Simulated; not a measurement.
# PtH2, LC-ωPBE: a self-consistent calculation at fixed positions

Program: an electronic-structure code (development build), plane waves with its own PAW datasets. The system is an isolated atom, molecule or cluster in a periodic box.

## Input

Lengths are in Å, energies in eV and positions fractional. Keys for the starting density, mixing and convergence are left out.

```yaml
crystal:
  lattice:
    - [13.4664, 0.0, 0.0]
    - [0.0, 13.4664, 0.0]
    - [0.0, 0.0, 13.4664]
  atoms:
    - { symbol: Pt, position: [0.5, 0.5, 0.5] }
    - { symbol: H, position: [0.603528852, 0.5, 0.571821125] }
    - { symbol: H, position: [0.396471148, 0.5, 0.571821125] }
kpoints:
  mp_grid: { grid: [1, 1, 1], shift: [0, 0, 0] }
magnetization:
  spin_polarized: false
scf:
  occupations: { method: fermi_dirac }
hamiltonian:
  pseudopotentials: { kind: paw }
  xc: lc_wpbe
basis:
  ecutwfc: 420
```

## Result

- Free energy: -12540.6371 eV per cell, -4180.2124 eV per atom (its zero depends on the PAW datasets)
- Valence electrons: 20
- k-points at the start of the run: 1
- Spin: not polarised

Electrons near each atom are the smooth valence density's integral over a sphere (radii in Å: Pt 1.40, H 0.66). The spheres may overlap, only waves up to 11 Å⁻¹ are summed, and the values aren't ionic charges.

| Atom | Electrons |
|---|---|
| Pt 1 | 16.82 |
| H 2 | 0.61 |
| H 3 | 0.61 |

Long-wave Fourier components of the smooth valence density, as its integral over the cell times exp(-iG·r), in electrons:

| h k l | d, Å | Re | Im |
|---|---|---|---|
| 0 0 1 | 13.466 | -19.3 | 1.01 |
| 0 1 0 | 13.466 | -19.4 | 0.00 |
| 1 0 0 | 13.466 | -19.1 | 0.00 |
| 0 1 1 | 9.522 | 18.7 | -0.98 |
| 0 1 -1 | 9.522 | 18.7 | 0.98 |
| 1 0 1 | 9.522 | 18.4 | -0.82 |
| 1 0 -1 | 9.522 | 18.4 | 0.82 |
| 1 1 0 | 9.522 | 18.5 | 0.00 |
| 1 -1 0 | 9.522 | 18.5 | 0.00 |
| 1 1 1 | 7.775 | -17.9 | 0.79 |
| 1 1 -1 | 7.775 | -17.9 | -0.79 |
| 1 -1 1 | 7.775 | -17.9 | 0.79 |
| 1 -1 -1 | 7.775 | -17.9 | -0.79 |
| 0 0 2 | 6.733 | 17.3 | -1.70 |

This state isn't known to be the ground state.
